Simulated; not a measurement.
# Ni2Si6Y2, PBE: a self-consistent calculation at fixed positions

Program: an electronic-structure code (development build), plane waves with its own PAW datasets. The cell is strained, with displaced atoms. It was generated, and needn't be a real material.

## Input

Lengths are in Å, energies in eV and positions fractional. Keys for the starting density, mixing and convergence are left out.

```yaml
crystal:
  lattice:
    - [-4.016293, -0.000731, 0.002129]
    - [-0.000719, -3.952479, 0.004143]
    - [-0.005205, 1.965241, 10.487608]
  atoms:
    - { symbol: Ni, position: [0.519764, 0.608879, 0.216947] }
    - { symbol: Si, position: [0.0065, 0.571447, 0.124818] }
    - { symbol: "Y", position: [0.007295, 0.191552, 0.332943] }
    - { symbol: Si, position: [0.499162, 0.088043, 0.106724] }
    - { symbol: Si, position: [0.493915, 0.261798, 0.575638] }
    - { symbol: Ni, position: [0.496255, 0.377068, 0.779119] }
    - { symbol: Si, position: [0.476772, 0.744914, 0.442524] }
    - { symbol: "Y", position: [0.012622, 0.819855, 0.643205] }
    - { symbol: Si, position: [0.984994, 0.426558, 0.905935] }
    - { symbol: Si, position: [0.515943, 0.921977, 0.88962] }
kpoints:
  mp_grid: { grid: [5, 5, 2], shift: [0.0, 0.5, 0.0] }
magnetization:
  spin_polarized: false
scf:
  occupations: { method: fermi_dirac }
  lower_state_search: "off"
hamiltonian:
  pseudopotentials: { kind: paw }
  xc: pbe
basis:
  ecutwfc: 420
```

## Result

- Free energy: -23197.7329 eV per cell, -2319.7733 eV per atom (its zero depends on the PAW datasets)
- Energy extrapolated to zero smearing: -23197.6933 eV per cell
- Valence electrons: 82
- k-points at the start of the run: 26
- Spin: not polarised

Electrons near each atom are the smooth valence density's integral over a sphere (radii in Å: Ni 1.38, Si 1.40, Y 1.40). The spheres may overlap, only waves up to 11 Å⁻¹ are summed, and the values aren't ionic charges.

| Atom | Electrons |
|---|---|
| Ni 1 | 18.31 |
| Si 2 | 3.70 |
| Y 3 | 8.95 |
| Si 4 | 3.59 |
| Si 5 | 3.80 |
| Ni 6 | 18.20 |
| Si 7 | 3.61 |
| Y 8 | 9.01 |
| Si 9 | 3.38 |
| Si 10 | 3.53 |

Long-wave Fourier components of the smooth valence density, as its integral over the cell times exp(-iG·r), in electrons:

| h k l | d, Å | Re | Im |
|---|---|---|---|
| 0 0 1 | 10.490 | -0.07 | -0.87 |
| 0 0 2 | 5.245 | -30.5 | -2.29 |
| 1 0 0 | 4.016 | -20.5 | 0.57 |
| 0 1 0 | 3.886 | -17.6 | -1.30 |
| 0 1 -1 | 3.883 | -18.2 | -2.19 |
| 1 0 1 | 3.752 | -7.96 | 0.07 |
| 1 0 -1 | 3.749 | -12.0 | 2.60 |
| 0 0 3 | 3.497 | -8.10 | 2.65 |
| 0 1 1 | 3.444 | 4.01 | 0.37 |
| 0 1 -2 | 3.438 | 3.16 | 2.26 |
| 1 0 2 | 3.190 | 20.5 | -1.11 |
| 1 0 -2 | 3.187 | 19.6 | -1.25 |
| 0 1 2 | 2.880 | 30.6 | 2.75 |
| 0 1 -3 | 2.874 | 29.7 | -1.63 |

This state isn't known to be the ground state.
